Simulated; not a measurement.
# N2C2H8, r2SCAN: a self-consistent calculation at fixed positions

Program: an electronic-structure code (development build), plane waves with its own PAW datasets. The system is an isolated atom, molecule or cluster in a periodic box.

## Input

Lengths are in Å, energies in eV and positions fractional. Keys for the starting density, mixing and convergence are left out.

```yaml
crystal:
  lattice:
    - [15.333996, 0.0, 0.0]
    - [0.0, 14.749579, 0.0]
    - [0.0, 0.0, 14.500925]
  atoms:
    - { symbol: "N", position: [0.514647147, 0.411807278, 0.458136436] }
    - { symbol: "N", position: [0.503533369, 0.506549886, 0.464566669] }
    - { symbol: C, position: [0.544168821, 0.533652947, 0.557740051] }
    - { symbol: C, position: [0.410210613, 0.5271283, 0.479759198] }
    - { symbol: H, position: [0.48570184, 0.396086698, 0.400879938] }
    - { symbol: H, position: [0.582037884, 0.394121763, 0.44199238] }
    - { symbol: H, position: [0.518323056, 0.496176404, 0.599120062] }
    - { symbol: H, position: [0.620899217, 0.520375804, 0.55052925] }
    - { symbol: H, position: [0.539316636, 0.605878237, 0.562290924] }
    - { symbol: H, position: [0.387150435, 0.491863544, 0.535859613] }
    - { symbol: H, position: [0.379100783, 0.517296233, 0.40637822] }
    - { symbol: H, position: [0.404121741, 0.600942377, 0.489514492] }
kpoints:
  mp_grid: { grid: [1, 1, 1], shift: [0.0, 0.0, 0.0] }
magnetization:
  spin_polarized: false
scf:
  occupations: { method: gaussian, width: 0.011 }
  lower_state_search: "off"
hamiltonian:
  pseudopotentials: { kind: paw }
  xc: r2scan
basis:
  ecutwfc: 500
```

## Result

- Free energy: -1399.3334 eV per cell, -116.6111 eV per atom (its zero depends on the PAW datasets)
- Energy extrapolated to zero smearing: -1399.3334 eV per cell
- Valence electrons: 26
- k-points at the start of the run: 1
- Spin: not polarised

Electrons near each atom are the smooth valence density's integral over a sphere (radii in Å: N 1.02, C 1.06, H 0.66). The spheres may overlap, only waves up to 11 Å⁻¹ are summed, and the values aren't ionic charges.

| Atom | Electrons |
|---|---|
| N 1 | 5.53 |
| N 2 | 5.48 |
| C 3 | 4.72 |
| C 4 | 4.66 |
| H 5 | 1.07 |
| H 6 | 0.85 |
| H 7 | 1.16 |
| H 8 | 0.77 |
| H 9 | 0.91 |
| H 10 | 0.96 |
| H 11 | 0.79 |
| H 12 | 0.87 |

Long-wave Fourier components of the smooth valence density, as its integral over the cell times exp(-iG·r), in electrons:

| h k l | d, Å | Re | Im |
|---|---|---|---|
| 1 0 0 | 15.334 | -23.7 | -0.91 |
| 0 1 0 | 14.750 | -23.8 | -0.77 |
| 0 0 1 | 14.501 | -24.2 | -1.51 |
| 1 1 0 | 10.630 | 22.3 | 1.94 |
| 1 -1 0 | 10.630 | 20.9 | -0.02 |
| 1 0 1 | 10.536 | 21.0 | 2.34 |
| 1 0 -1 | 10.536 | 23.0 | -0.49 |
| 0 1 1 | 10.341 | 20.7 | 1.90 |
| 0 1 -1 | 10.341 | 23.5 | -0.55 |
| 1 1 1 | 8.573 | -18.4 | -3.37 |
| 1 1 -1 | 8.573 | -23.1 | -0.34 |
| 1 -1 1 | 8.573 | -19.8 | -0.86 |
| 1 -1 -1 | 8.573 | -19.0 | 0.68 |
| 2 0 0 | 7.667 | 17.8 | 0.79 |

This state isn't known to be the ground state.
